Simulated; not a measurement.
# Rb2La2Sb2, a composed functional: a self-consistent calculation at fixed positions

Program: an electronic-structure code (development build), plane waves with its own PAW datasets. The cell is a known structure type with other elements put in, then strained and with its atoms displaced. It was generated, and needn't be a real material.

## Input

Lengths are in Å, energies in eV and positions fractional. Keys for the starting density, mixing and convergence are left out.

```yaml
crystal:
  lattice:
    - [5.484923, -0.0079, -0.003828]
    - [-2.749303, 4.769973, -0.004032]
    - [-0.006209, -0.011138, 8.941309]
  atoms:
    - { symbol: Rb, position: [0.338341, 0.645089, 0.006422] }
    - { symbol: Rb, position: [0.648247, 0.379251, 0.530766] }
    - { symbol: La, position: [0.046623, 0.007939, 0.168177] }
    - { symbol: La, position: [0.008415, 0.007121, 0.683673] }
    - { symbol: Sb, position: [0.375406, 0.672923, 0.385766] }
    - { symbol: Sb, position: [0.684445, 0.323228, 0.877357] }
kpoints:
  mp_grid: { grid: [3, 3, 1], shift: [0, 0, 0] }
magnetization:
  spin_polarized: false
scf:
  occupations: { method: gaussian, width: 0.0234 }
hamiltonian:
  pseudopotentials: { kind: paw }
  xc:
    exchange: pbe
    correlation: pbe
    exx: { coeff: 0.343, omega: 0.283 }
basis:
  ecutwfc: 420
```

## Result

The hybrid ran on the mesh above. Its free energy and density were then corrected to a 4×4×2 mesh, by adding the change that a PBE run showed between the two meshes.

- Free energy: -32035.2563 eV per cell, -5339.2094 eV per atom (its zero depends on the PAW datasets)
- Valence electrons: 70
- k-points at the start of the run: 5
- Spin: not polarised

Electrons near each atom are the smooth valence density's integral over a sphere (radii in Å: Rb 1.40, La 1.40, Sb 1.40). The spheres may overlap, only waves up to 11 Å⁻¹ are summed, and the values aren't ionic charges.

| Atom | Electrons |
|---|---|
| Rb 1 | 7.55 |
| Rb 2 | 7.59 |
| La 3 | 8.03 |
| La 4 | 8.06 |
| Sb 5 | 13.10 |
| Sb 6 | 13.12 |

Long-wave Fourier components of the smooth valence density, as its integral over the cell times exp(-iG·r), in electrons:

| h k l | d, Å | Re | Im |
|---|---|---|---|
| 0 0 1 | 8.941 | 0.47 | 2.19 |
| 0 1 0 | 4.766 | -5.63 | -0.15 |
| 1 -1 0 | 4.760 | -0.70 | 0.22 |
| 1 0 0 | 4.748 | -6.99 | -0.10 |
| 0 0 2 | 4.471 | 5.79 | 10.4 |
| 0 1 -1 | 4.210 | -13.0 | -6.02 |
| 1 -1 1 | 4.202 | 9.61 | -6.50 |
| 1 -1 -1 | 4.202 | -16.7 | -1.55 |
| 0 1 1 | 4.202 | 16.0 | -6.79 |
| 1 0 -1 | 4.198 | 18.3 | 1.15 |
| 1 0 1 | 4.189 | -11.2 | 5.34 |
| 0 1 -2 | 3.265 | -10.7 | 15.9 |
| 1 0 -2 | 3.259 | -8.77 | 15.7 |
| 1 -1 2 | 3.259 | -11.8 | -13.6 |

This state isn't known to be the ground state.
